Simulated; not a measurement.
# TbCo3B2, r2SCAN: a self-consistent calculation at fixed positions

Program: an electronic-structure code (development build), plane waves with its own PAW datasets. The cell is a known structure type with other elements put in, at an estimated volume. It was generated, and needn't be a real material.

## Input

Lengths are in Å, energies in eV and positions fractional. Keys for the starting density, mixing and convergence are left out.

```yaml
crystal:
  lattice:
    - [5.08022533, 0.0, 0.0]
    - [-2.54011216, 4.39960553, 0.0]
    - [0.0, 0.0, 3.09344022]
  atoms:
    - { symbol: Tb, position: [0.0, 0.0, 0.0], spin: 6.0 }
    - { symbol: Co, position: [0.5, 0.0, 0.5], spin: 3.0 }
    - { symbol: Co, position: [0.5, 0.5, 0.5], spin: 3.0 }
    - { symbol: Co, position: [0.0, 0.5, 0.5], spin: 3.0 }
    - { symbol: B, position: [0.3333, 0.6667, 0.0] }
    - { symbol: B, position: [0.6666, 0.3333, 0.0] }
kpoints:
  mp_grid: { grid: [4, 4, 6], shift: [0.0, 0.0, 0.0] }
magnetization:
  spin_polarized: true
scf:
  occupations: { method: fermi_dirac }
hamiltonian:
  pseudopotentials: { kind: paw }
  xc: r2scan
basis:
  ecutwfc: 500
```

## Result

- Free energy: -25666.9376 eV per cell, -4277.8229 eV per atom (its zero depends on the PAW datasets)
- Energy extrapolated to zero smearing: -25666.8872 eV per cell
- Valence electrons: 76
- k-points at the start of the run: 52 (the crystal's symmetry wasn't imposed)
- Spin: collinear
- Total spin moment of the cell: about 5.8 μB

Electrons near each atom are the smooth valence density's integral over a sphere (radii in Å: Tb 1.40, Co 1.39, B 1.15). The spheres may overlap, only waves up to 11 Å⁻¹ are summed, and the values aren't ionic charges. The spin moments are the program's own, from other spheres that don't overlap.

| Atom | Electrons | Spin moment, μB |
|---|---|---|
| Tb 1 | 16.77 | 6.12 |
| Co 2 | 17.17 | 0.78 |
| Co 3 | 17.17 | -0.68 |
| Co 4 | 17.17 | -0.68 |
| B 5 | 2.85 | 0.00 |
| B 6 | 2.85 | 0.00 |

Long-wave Fourier components of the smooth valence density, as its integral over the cell times exp(-iG·r), in electrons:

| h k l | d, Å | Re | Im |
|---|---|---|---|
| 0 1 0 | 4.400 | -2.16 | 0.00 |
| 1 0 0 | 4.400 | -2.16 | 0.00 |
| 1 -1 0 | 4.400 | -2.16 | 0.00 |
| 0 0 1 | 3.093 | -23.9 | 0.00 |
| 1 1 0 | 2.540 | 0.33 | 0.00 |
| 1 -2 0 | 2.540 | 0.33 | 0.00 |
| 2 -1 0 | 2.540 | 0.33 | 0.00 |
| 0 1 1 | 2.530 | 20.3 | 0.00 |
| 0 1 -1 | 2.530 | 20.3 | 0.00 |
| 1 0 1 | 2.530 | 20.3 | 0.00 |
| 1 0 -1 | 2.530 | 20.3 | 0.00 |
| 1 -1 1 | 2.530 | 20.3 | 0.00 |
| 1 -1 -1 | 2.530 | 20.3 | 0.00 |
| 0 2 0 | 2.200 | 38.7 | 0.00 |

This state isn't known to be the ground state. An open f shell has many self-consistent states, and a run often ends in a higher one.
